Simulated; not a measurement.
# Se8Ga2Tm3Na, a composed functional +U: a self-consistent calculation at fixed positions

Program: an electronic-structure code (development build), plane waves with its own PAW datasets. The cell is a known structure type with other elements put in, at an estimated volume. It was generated, and needn't be a real material.

## Input

Lengths are in Å, energies in eV and positions fractional. Keys for the starting density, mixing and convergence are left out.

```yaml
crystal:
  lattice:
    - [8.13425636, 0.0, 0.0]
    - [-4.06712869, 7.04447331, 0.0]
    - [0.0, 0.0, 6.55589023]
  atoms:
    - { symbol: Se, position: [0.33333, 0.66667, 0.76685] }
    - { symbol: Se, position: [0.66667, 0.33333, 0.23315] }
    - { symbol: Se, position: [0.65026, 0.82513, 0.23565] }
    - { symbol: Se, position: [0.17487, 0.82513, 0.23565] }
    - { symbol: Se, position: [0.17487, 0.34974, 0.23565] }
    - { symbol: Se, position: [0.82513, 0.65026, 0.76435] }
    - { symbol: Se, position: [0.82513, 0.17487, 0.76435] }
    - { symbol: Se, position: [0.34974, 0.17487, 0.76435] }
    - { symbol: Ga, position: [0.33333, 0.66667, 0.39265] }
    - { symbol: Ga, position: [0.66667, 0.33333, 0.60735] }
    - { symbol: Tm, position: [0.5, 0.0, 0.0] }
    - { symbol: Tm, position: [0.0, 0.5, 0.0] }
    - { symbol: Tm, position: [0.5, 0.5, 0.0] }
    - { symbol: Na, position: [0.0, 0.0, 0.5] }
kpoints:
  mp_grid: { grid: [3, 3, 3], shift: [0.0, 0.0, 0.5] }
magnetization:
  spin_polarized: false
scf:
  occupations: { method: fermi_dirac, width: 0.0693 }
hamiltonian:
  pseudopotentials: { kind: paw }
  xc: { exchange: b88, correlation: pbe }
  hubbard:
    projectors: all-electron-ortho-atomic
    sites: [{ species: Tm, l: f, u_eff: 4.45 }]
basis:
  ecutwfc: 420
```

## Result

- Free energy: -91760.8670 eV per cell, -6554.3476 eV per atom (its zero depends on the PAW datasets)
- Energy extrapolated to zero smearing: -91760.8255 eV per cell
- Valence electrons: 232
- k-points at the start of the run: 14 (the crystal's symmetry wasn't imposed)
- Spin: not polarised

Electrons near each atom are the smooth valence density's integral over a sphere (radii in Å: Se 1.40, Ga 1.40, Tm 1.40, Na 1.40). The spheres may overlap, only waves up to 11 Å⁻¹ are summed, and the values aren't ionic charges.

| Atom | Electrons |
|---|---|
| Se 1 | 15.11 |
| Se 2 | 15.11 |
| Se 3 | 15.09 |
| Se 4 | 15.09 |
| Se 5 | 15.09 |
| Se 6 | 15.09 |
| Se 7 | 15.09 |
| Se 8 | 15.09 |
| Ga 9 | 12.07 |
| Ga 10 | 12.07 |
| Tm 11 | 20.85 |
| Tm 12 | 20.85 |
| Tm 13 | 20.85 |
| Na 14 | 8.22 |

Eigenvalues of the Hubbard occupation matrices (for one spin):

- Tm 11 4f: 0.24 1.00 1.00 1.00 1.00 1.00 1.00
- Tm 12 4f: 0.24 1.00 1.00 1.00 1.00 1.00 1.00
- Tm 13 4f: 0.24 1.00 1.00 1.00 1.00 1.00 1.00

Long-wave Fourier components of the smooth valence density, as its integral over the cell times exp(-iG·r), in electrons:

| h k l | d, Å | Re | Im |
|---|---|---|---|
| 0 1 0 | 7.045 | -29.9 | 0.00 |
| 1 -1 0 | 7.045 | -29.9 | 0.00 |
| 1 0 0 | 7.045 | -29.9 | 0.00 |
| 0 0 1 | 6.556 | 46.6 | 0.00 |
| 0 1 1 | 4.799 | -4.33 | 0.00 |
| 0 1 -1 | 4.799 | -33.8 | 0.00 |
| 1 -1 1 | 4.799 | -4.33 | 0.00 |
| 1 -1 -1 | 4.799 | -33.8 | 0.00 |
| 1 0 1 | 4.799 | -33.8 | 0.00 |
| 1 0 -1 | 4.799 | -4.33 | 0.00 |
| 1 -2 0 | 4.067 | 10.3 | 0.00 |
| 1 1 0 | 4.067 | 10.3 | 0.00 |
| 2 -1 0 | 4.067 | 10.3 | 0.00 |
| 0 2 0 | 3.522 | 0.78 | 0.00 |

This state isn't known to be the ground state.
